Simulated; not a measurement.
# Zn2W2O8, r2SCAN with spin-orbit coupling: a self-consistent calculation at fixed positions

Program: an electronic-structure code (development build), plane waves with its own PAW datasets. The cell is strained, with displaced atoms. It was generated, and needn't be a real material.

## Input

Lengths are in Å, energies in eV and positions fractional. Keys for the starting density, mixing and convergence are left out.

```yaml
crystal:
  lattice:
    - [4.70735013, 0.04050129, 0.05567098]
    - [0.0493668, 5.85048519, -0.07935192]
    - [0.00388732, -0.068812, 5.13631304]
  atoms:
    - { symbol: Zn, position: [0.50328001, 0.68589817, 0.25070891] }
    - { symbol: Zn, position: [0.49665587, 0.31114272, 0.74713336] }
    - { symbol: W, position: [0.00043638, 0.177924, 0.25867895] }
    - { symbol: W, position: [0.99908279, 0.81936454, 0.74849723] }
    - { symbol: O, position: [0.24599449, 0.35615822, 0.38985828] }
    - { symbol: O, position: [0.76149352, 0.35631958, 0.10494557] }
    - { symbol: O, position: [0.74994327, 0.64584568, 0.61181147] }
    - { symbol: O, position: [0.24586863, 0.63819899, 0.88970244] }
    - { symbol: O, position: [0.20120596, 0.88574113, 0.47221348] }
    - { symbol: O, position: [0.79925556, 0.89202254, 0.0224008] }
    - { symbol: O, position: [0.78976026, 0.1211517, 0.50921531] }
    - { symbol: O, position: [0.20492638, 0.10858931, 0.98530508] }
kpoints:
  mp_grid: { grid: [4, 3, 4], shift: [0.5, 0.5, 0.0] }
magnetization:
  noncollinear: true
  spin_orbit: true
scf:
  occupations: { method: fermi_dirac }
hamiltonian:
  pseudopotentials: { kind: paw_fr }
  xc: r2scan
basis:
  ecutwfc: 500
```

## Result

- Free energy: -31941.9552 eV per cell, -2661.8296 eV per atom (its zero depends on the PAW datasets)
- Energy extrapolated to zero smearing: -31941.9552 eV per cell
- Valence electrons: 100
- k-points at the start of the run: 24
- Spin: spinor wavefunctions, with every site's spin moment under 0.01 μB

Electrons near each atom are the smooth valence density's integral over a sphere (radii in Å: Zn 1.40, W 1.40, O 0.95). The spheres may overlap, only waves up to 11 Å⁻¹ are summed, and the values aren't ionic charges.

| Atom | Electrons |
|---|---|
| Zn 1 | 10.88 |
| Zn 2 | 10.90 |
| W 3 | 15.13 |
| W 4 | 14.72 |
| O 5 | 5.88 |
| O 6 | 5.85 |
| O 7 | 5.87 |
| O 8 | 5.83 |
| O 9 | 5.92 |
| O 10 | 5.94 |
| O 11 | 6.03 |
| O 12 | 5.94 |

Long-wave Fourier components of the smooth valence density, as its integral over the cell times exp(-iG·r), in electrons:

| h k l | d, Å | Re | Im |
|---|---|---|---|
| 0 1 0 | 5.848 | 4.59 | -0.30 |
| 0 0 1 | 5.135 | -0.69 | -0.73 |
| 1 0 0 | 4.707 | 7.15 | 0.03 |
| 0 1 -1 | 3.912 | 7.69 | 1.25 |
| 0 1 1 | 3.808 | -7.42 | -0.32 |
| 1 1 0 | 3.698 | 18.1 | 0.13 |
| 1 -1 0 | 3.636 | 18.2 | 0.02 |
| 1 0 1 | 3.492 | 0.29 | -0.55 |
| 1 0 -1 | 3.447 | 0.00 | 0.42 |
| 1 1 -1 | 3.011 | 27.8 | 0.60 |
| 1 -1 1 | 3.006 | 28.2 | -0.20 |
| 1 1 1 | 2.991 | -28.8 | -0.54 |
| 1 -1 -1 | 2.931 | -27.4 | -0.01 |
| 0 2 0 | 2.924 | -21.9 | -0.43 |

This state isn't known to be the ground state.
